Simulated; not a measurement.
# Ca4Sb4In4, LDA: a self-consistent calculation at fixed positions

Program: an electronic-structure code (development build), plane waves with its own PAW datasets. The cell is a known structure type with other elements put in, at an estimated volume, with no exact symmetry. It was generated, and needn't be a real material.

## Input

Lengths are in Å, energies in eV and positions fractional. Keys for the starting density, mixing and convergence are left out.

```yaml
crystal:
  lattice:
    - [8.10318944, -0.01265748, 0.00578349]
    - [-0.00753702, 4.84814457, 0.00496917]
    - [0.00629828, 0.00908747, 8.76875177]
  atoms:
    - { symbol: Ca, position: [0.024013, 0.285569, 0.685645] }
    - { symbol: Ca, position: [0.468396, 0.734281, 0.233153] }
    - { symbol: Ca, position: [0.524199, 0.26491, 0.775205] }
    - { symbol: Ca, position: [0.954779, 0.700747, 0.292754] }
    - { symbol: Sb, position: [0.249495, 0.262254, 0.391008] }
    - { symbol: Sb, position: [0.216911, 0.765612, 0.90136] }
    - { symbol: Sb, position: [0.785938, 0.23316, 0.113253] }
    - { symbol: Sb, position: [0.722853, 0.746578, 0.600119] }
    - { symbol: In, position: [0.133551, 0.248287, 0.069064] }
    - { symbol: In, position: [0.352475, 0.70514, 0.586831] }
    - { symbol: In, position: [0.636198, 0.295126, 0.444536] }
    - { symbol: In, position: [0.847857, 0.836981, 0.987394] }
kpoints:
  mp_grid: { grid: [3, 4, 2], shift: [0.0, 0.5, 0.0] }
magnetization:
  spin_polarized: false
scf:
  occupations: { method: fermi_dirac }
  lower_state_search: "off"
hamiltonian:
  pseudopotentials: { kind: paw }
  xc: lda
basis:
  ecutwfc: 420
```

## Result

- Free energy: -54264.8489 eV per cell, -4522.0707 eV per atom (its zero depends on the PAW datasets)
- Energy extrapolated to zero smearing: -54264.7263 eV per cell
- Valence electrons: 152
- k-points at the start of the run: 12
- Spin: not polarised

Electrons near each atom are the smooth valence density's integral over a sphere (radii in Å: Ca 1.40, Sb 1.40, In 1.40). The spheres may overlap, only waves up to 11 Å⁻¹ are summed, and the values aren't ionic charges.

| Atom | Electrons |
|---|---|
| Ca 1 | 8.38 |
| Ca 2 | 8.40 |
| Ca 3 | 8.44 |
| Ca 4 | 8.50 |
| Sb 5 | 13.19 |
| Sb 6 | 13.16 |
| Sb 7 | 13.45 |
| Sb 8 | 13.21 |
| In 9 | 11.59 |
| In 10 | 11.57 |
| In 11 | 11.62 |
| In 12 | 11.83 |

Long-wave Fourier components of the smooth valence density, as its integral over the cell times exp(-iG·r), in electrons:

| h k l | d, Å | Re | Im |
|---|---|---|---|
| 0 0 1 | 8.769 | -2.48 | -4.08 |
| 1 0 0 | 8.103 | 3.34 | 0.86 |
| 1 0 1 | 5.955 | 28.0 | -5.29 |
| 1 0 -1 | 5.947 | 20.6 | 5.55 |
| 0 1 0 | 4.848 | -4.53 | -1.57 |
| 0 0 2 | 4.384 | 14.2 | -9.29 |
| 0 1 1 | 4.247 | 0.10 | 1.98 |
| 0 1 -1 | 4.239 | 27.0 | 0.25 |
| 1 -1 0 | 4.166 | 4.98 | 7.97 |
| 1 1 0 | 4.155 | 4.04 | 0.94 |
| 2 0 0 | 4.052 | -24.1 | -1.84 |
| 1 0 2 | 3.858 | 26.3 | 0.02 |
| 1 0 -2 | 3.854 | -15.9 | 7.01 |
| 1 -1 -1 | 3.764 | -8.38 | 5.75 |

This state isn't known to be the ground state.
